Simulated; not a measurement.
# Cu2TiAl, a composed functional: a self-consistent calculation at fixed positions

Program: an electronic-structure code (development build), plane waves with its own PAW datasets. The cell is a known structure type with other elements put in, then strained and with its atoms displaced. It was generated, and needn't be a real material.

## Input

Lengths are in Å, energies in eV and positions fractional. Keys for the starting density, mixing and convergence are left out.

```yaml
crystal:
  lattice:
    - [0.024931, 2.97401, 2.960052]
    - [2.95691, 0.006254, 2.978729]
    - [2.943448, 2.979225, 0.019716]
  atoms:
    - { symbol: Cu, position: [0.200164, 0.284853, 0.240446] }
    - { symbol: Cu, position: [0.713342, 0.731772, 0.78243] }
    - { symbol: Ti, position: [0.497868, 0.50827, 0.495391] }
    - { symbol: Al, position: [0.987657, 0.998613, 0.996494] }
kpoints:
  mp_grid: { grid: [5, 5, 5], shift: [0.0, 0.5, 0.5] }
magnetization:
  spin_polarized: false
scf:
  occupations: { method: fermi_dirac }
  lower_state_search: "off"
hamiltonian:
  pseudopotentials: { kind: paw }
  xc: { exchange: r2scan, correlation: pbe }
basis:
  ecutwfc: 500
```

## Result

- Free energy: -16306.7974 eV per cell, -4076.6993 eV per atom (its zero depends on the PAW datasets)
- Energy extrapolated to zero smearing: -16306.7645 eV per cell
- Valence electrons: 53
- k-points at the start of the run: 63
- Spin: not polarised

Electrons near each atom are the smooth valence density's integral over a sphere (radii in Å: Cu 1.40, Ti 1.40, Al 1.40). The spheres may overlap, only waves up to 11 Å⁻¹ are summed, and the values aren't ionic charges.

| Atom | Electrons |
|---|---|
| Cu 1 | 19.04 |
| Cu 2 | 19.03 |
| Ti 3 | 11.14 |
| Al 4 | 2.56 |

Long-wave Fourier components of the smooth valence density, as the integral over the cell of the density times exp(-iG·r), in electrons:

| h k l | d, Å | Re | Im |
|---|---|---|---|
| 1 1 1 | 3.434 | -7.38 | 0.16 |
| 0 1 0 | 3.424 | -12.3 | 0.70 |
| 0 0 1 | 3.403 | -3.10 | -0.51 |
| 1 0 0 | 3.395 | -5.91 | 0.32 |
| 1 0 1 | 2.974 | -20.3 | -5.36 |
| 1 1 0 | 2.959 | -20.4 | -6.54 |
| 0 1 1 | 2.938 | -21.1 | 3.45 |
| 1 2 1 | 2.099 | 28.1 | 1.89 |
| 2 1 1 | 2.098 | 26.4 | 9.58 |
| 0 1 -1 | 2.097 | 27.4 | 0.04 |
| 1 1 2 | 2.094 | 28.1 | 1.84 |
| 1 -1 0 | 2.086 | 26.6 | 7.62 |
| 1 0 -1 | 2.071 | 26.7 | 7.75 |
| 2 1 2 | 1.794 | -0.82 | 1.09 |

This state isn't known to be the ground state.
